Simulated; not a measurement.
# SrSb2O6, PBE0: a self-consistent calculation at fixed positions

Program: an electronic-structure code (development build), plane waves with its own PAW datasets. The cell is strained, with displaced atoms. It was generated, and needn't be a real material.

## Input

Lengths are in Å, energies in eV and positions fractional. Keys for the starting density, mixing and convergence are left out.

```yaml
crystal:
  lattice:
    - [2.63855, 4.558874, -0.036478]
    - [-2.858762, 4.686013, 0.021321]
    - [-0.058823, -0.008906, 5.398073]
  atoms:
    - { symbol: Sr, position: [0.977853, 0.025834, 0.005959] }
    - { symbol: Sb, position: [0.350482, 0.32528, 0.519683] }
    - { symbol: Sb, position: [0.649946, 0.685087, 0.478173] }
    - { symbol: O, position: [0.390905, 0.620883, 0.30734] }
    - { symbol: O, position: [0.004961, 0.375296, 0.300448] }
    - { symbol: O, position: [0.615653, 0.000245, 0.31246] }
    - { symbol: O, position: [0.981324, 0.656948, 0.705299] }
    - { symbol: O, position: [0.635938, 0.357429, 0.697106] }
    - { symbol: O, position: [0.362893, 0.000172, 0.686274] }
kpoints:
  mp_grid: { grid: [2, 2, 2], shift: [0, 0, 0] }
magnetization:
  spin_polarized: false
scf:
  occupations: { method: cold, width: 0.0384 }
hamiltonian:
  pseudopotentials: { kind: paw }
  xc: pbe0
basis:
  ecutwfc: 420
```

## Result

The hybrid ran on the mesh above. Its free energy and density were then corrected to a 4×4×4 mesh, by adding the change that a PBE run showed between the two meshes.

- Free energy: -19926.9892 eV per cell, -2214.1099 eV per atom (its zero depends on the PAW datasets)
- Valence electrons: 76
- k-points at the start of the run: 8
- Spin: not polarised

Electrons near each atom are the smooth valence density's integral over a sphere (radii in Å: Sr 1.40, Sb 1.40, O 0.95). The spheres may overlap, only waves up to 11 Å⁻¹ are summed, and the values aren't ionic charges.

| Atom | Electrons |
|---|---|
| Sr 1 | 7.97 |
| Sb 2 | 13.82 |
| Sb 3 | 14.07 |
| O 4 | 5.86 |
| O 5 | 5.72 |
| O 6 | 5.86 |
| O 7 | 5.67 |
| O 8 | 5.82 |
| O 9 | 5.79 |

Long-wave Fourier components of the smooth valence density, as its integral over the cell times exp(-iG·r), in electrons:

| h k l | d, Å | Re | Im |
|---|---|---|---|
| 0 0 1 | 5.397 | -27.9 | -0.29 |
| 0 1 0 | 4.821 | -6.26 | -0.61 |
| 1 0 0 | 4.626 | -11.0 | 1.58 |
| 1 1 0 | 4.619 | -8.28 | -0.04 |
| 0 1 1 | 3.626 | 16.0 | -0.23 |
| 0 1 -1 | 3.566 | 12.2 | -2.05 |
| 1 0 -1 | 3.548 | 17.6 | -0.11 |
| 1 1 -1 | 3.516 | 19.1 | -0.98 |
| 1 1 1 | 3.502 | 12.8 | 0.63 |
| 1 0 1 | 3.478 | 20.1 | 1.57 |
| 1 -1 0 | 2.746 | 8.79 | 0.67 |
| 1 2 0 | 2.741 | 7.71 | -2.34 |
| 0 0 2 | 2.699 | 0.33 | 0.30 |
| 2 1 0 | 2.634 | 6.86 | 0.60 |

This state isn't known to be the ground state.
